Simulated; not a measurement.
# Ba2Cu3Br2O4H, PBE +U: a self-consistent calculation at fixed positions

Program: an electronic-structure code (development build), plane waves with its own PAW datasets. The cell is a crystal's, with a point defect. It was generated, and needn't be a real material.

## Input

Lengths are in Å, energies in eV and positions fractional. Keys for the starting density, mixing and convergence are left out.

```yaml
crystal:
  lattice:
    - [0.041667, 5.709013, -0.015182]
    - [5.515566, 0.041667, 0.0454]
    - [2.718961, 2.895289, -7.303787]
  atoms:
    - { symbol: Ba, position: [0.371939, 0.386733, 0.26487] }
    - { symbol: Ba, position: [0.637503, 0.655033, 0.7079] }
    - { symbol: Cu, position: [0.491237, 0.970565, 0.010581], spin: 1.0 }
    - { symbol: Cu, position: [0.002134, 0.513469, 0.985048], spin: -1.0 }
    - { symbol: Cu, position: [0.997827, 0.010818, 0.987295], spin: -1.0 }
    - { symbol: Br, position: [0.748392, 0.257233, 0.504844] }
    - { symbol: Br, position: [0.243725, 0.732639, 0.493937] }
    - { symbol: O, position: [0.242586, 0.24668, 0.007716] }
    - { symbol: O, position: [0.254096, 0.737756, 0.015991] }
    - { symbol: O, position: [0.761368, 0.763405, 0.993192] }
    - { symbol: O, position: [0.73745, 0.256474, 0.007916] }
    - { symbol: H, position: [0.011776, 0.214119, 0.717206] }
kpoints:
  mp_grid: { grid: [4, 4, 3], shift: [0.5, 0.0, 0.5] }
magnetization:
  spin_polarized: true
scf:
  occupations: { method: gaussian, width: 0.0258 }
hamiltonian:
  pseudopotentials: { kind: paw }
  xc: pbe
  hubbard:
    projectors: all-electron-ortho-atomic
    sites: [{ species: Cu, l: d, u_eff: 1.51 }]
basis:
  ecutwfc: 420
```

## Result

- Free energy: -39628.7768 eV per cell, -3302.3981 eV per atom (its zero depends on the PAW datasets)
- Energy extrapolated to zero smearing: -39628.7757 eV per cell
- Valence electrons: 116
- k-points at the start of the run: 24
- Spin: collinear
- Total spin moment of the cell: about -1.9 μB

Electrons near each atom are the smooth valence density's integral over a sphere (radii in Å: Ba 1.40, Cu 1.40, Br 1.40, O 0.95, H 0.66). The spheres may overlap, only waves up to 11 Å⁻¹ are summed, and the values aren't ionic charges. The spin moments are the program's own, from other spheres that don't overlap.

| Atom | Electrons | Spin moment, μB |
|---|---|---|
| Ba 1 | 7.39 | -0.01 |
| Ba 2 | 7.35 | 0.00 |
| Cu 3 | 18.98 | 0.34 |
| Cu 4 | 18.82 | -0.36 |
| Cu 5 | 18.83 | -0.57 |
| Br 6 | 6.13 | -0.05 |
| Br 7 | 6.14 | -0.03 |
| O 8 | 5.59 | -0.09 |
| O 9 | 5.64 | -0.06 |
| O 10 | 5.67 | -0.10 |
| O 11 | 5.59 | -0.20 |
| H 12 | 0.49 | -0.52 |

Long-wave Fourier components of the smooth valence density, as its integral over the cell times exp(-iG·r), in electrons:

| h k l | d, Å | Re | Im |
|---|---|---|---|
| 0 0 1 | 7.318 | 61.6 | 1.63 |
| 1 0 1 | 5.328 | 7.44 | 3.63 |
| 1 0 0 | 5.308 | 9.23 | -0.83 |
| 0 1 0 | 5.189 | 7.35 | 3.58 |
| 0 1 1 | 5.133 | 10.5 | 2.87 |
| 1 1 1 | 3.996 | -13.3 | -3.19 |
| 1 -1 0 | 3.937 | -13.9 | 4.19 |
| 1 0 2 | 3.719 | 22.2 | 7.74 |
| 1 0 -1 | 3.699 | 24.3 | -6.30 |
| 0 1 -1 | 3.684 | 22.8 | 2.50 |
| 0 0 2 | 3.659 | 64.4 | 0.04 |
| 0 1 2 | 3.624 | 21.6 | 1.55 |
| 1 1 0 | 3.519 | -8.19 | -2.24 |
| 1 1 2 | 3.495 | -10.6 | -0.91 |

This state isn't known to be the ground state.
